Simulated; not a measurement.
# YbS, PBE: a self-consistent calculation at fixed positions

Program: an electronic-structure code (development build), plane waves with its own PAW datasets. The cell is a known structure type with other elements put in, then strained and with its atoms displaced. It was generated, and needn't be a real material.

## Input

Lengths are in Å, energies in eV and positions fractional. Keys for the starting density, mixing and convergence are left out.

```yaml
crystal:
  lattice:
    - [-0.041765, 2.841405, 2.634686]
    - [2.776543, -0.040988, 2.633909]
    - [2.770535, 2.83462, -0.03498]
  atoms:
    - { symbol: Yb, position: [0.013237, 0.997543, 0.992134] }
    - { symbol: S, position: [0.477252, 0.483185, 0.49977] }
kpoints:
  mp_grid: { grid: [6, 6, 6], shift: [0.5, 0.0, 0.0] }
magnetization:
  spin_polarized: false
scf:
  occupations: { method: fermi_dirac }
  lower_state_search: "off"
hamiltonian:
  pseudopotentials: { kind: paw }
  xc: pbe
basis:
  ecutwfc: 420
```

## Result

- Free energy: -14701.1842 eV per cell, -7350.5921 eV per atom (its zero depends on the PAW datasets)
- Energy extrapolated to zero smearing: -14701.1545 eV per cell
- Valence electrons: 30
- k-points at the start of the run: 108
- Spin: not polarised

Electrons near each atom are the smooth valence density's integral over a sphere (radii in Å: Yb 1.40, S 1.32). The spheres may overlap, only waves up to 11 Å⁻¹ are summed, and the values aren't ionic charges.

| Atom | Electrons |
|---|---|
| Yb 1 | 22.16 |
| S 2 | 5.51 |

Long-wave Fourier components of the smooth valence density, as its integral over the cell times exp(-iG·r), in electrons:

| h k l | d, Å | Re | Im |
|---|---|---|---|
| 1 0 0 | 3.210 | 14.1 | -1.87 |
| 0 1 0 | 3.208 | 14.1 | -0.06 |
| 0 0 1 | 3.202 | 14.1 | 0.85 |
| 1 1 1 | 3.147 | 14.1 | -1.05 |
| 1 0 1 | 2.858 | 18.5 | -0.18 |
| 0 1 1 | 2.794 | 18.1 | 1.27 |
| 1 1 0 | 2.651 | 17.2 | -0.50 |
| 1 -1 0 | 2.015 | 12.8 | -1.15 |
| 1 1 2 | 1.981 | 12.5 | 0.56 |
| 0 1 -1 | 1.956 | 12.3 | -0.31 |
| 1 0 -1 | 1.936 | 12.0 | -1.41 |
| 2 1 1 | 1.932 | 12.0 | -0.90 |
| 1 2 1 | 1.911 | 11.9 | 0.19 |
| 1 -1 1 | 1.719 | 9.66 | -0.49 |

This state isn't known to be the ground state.
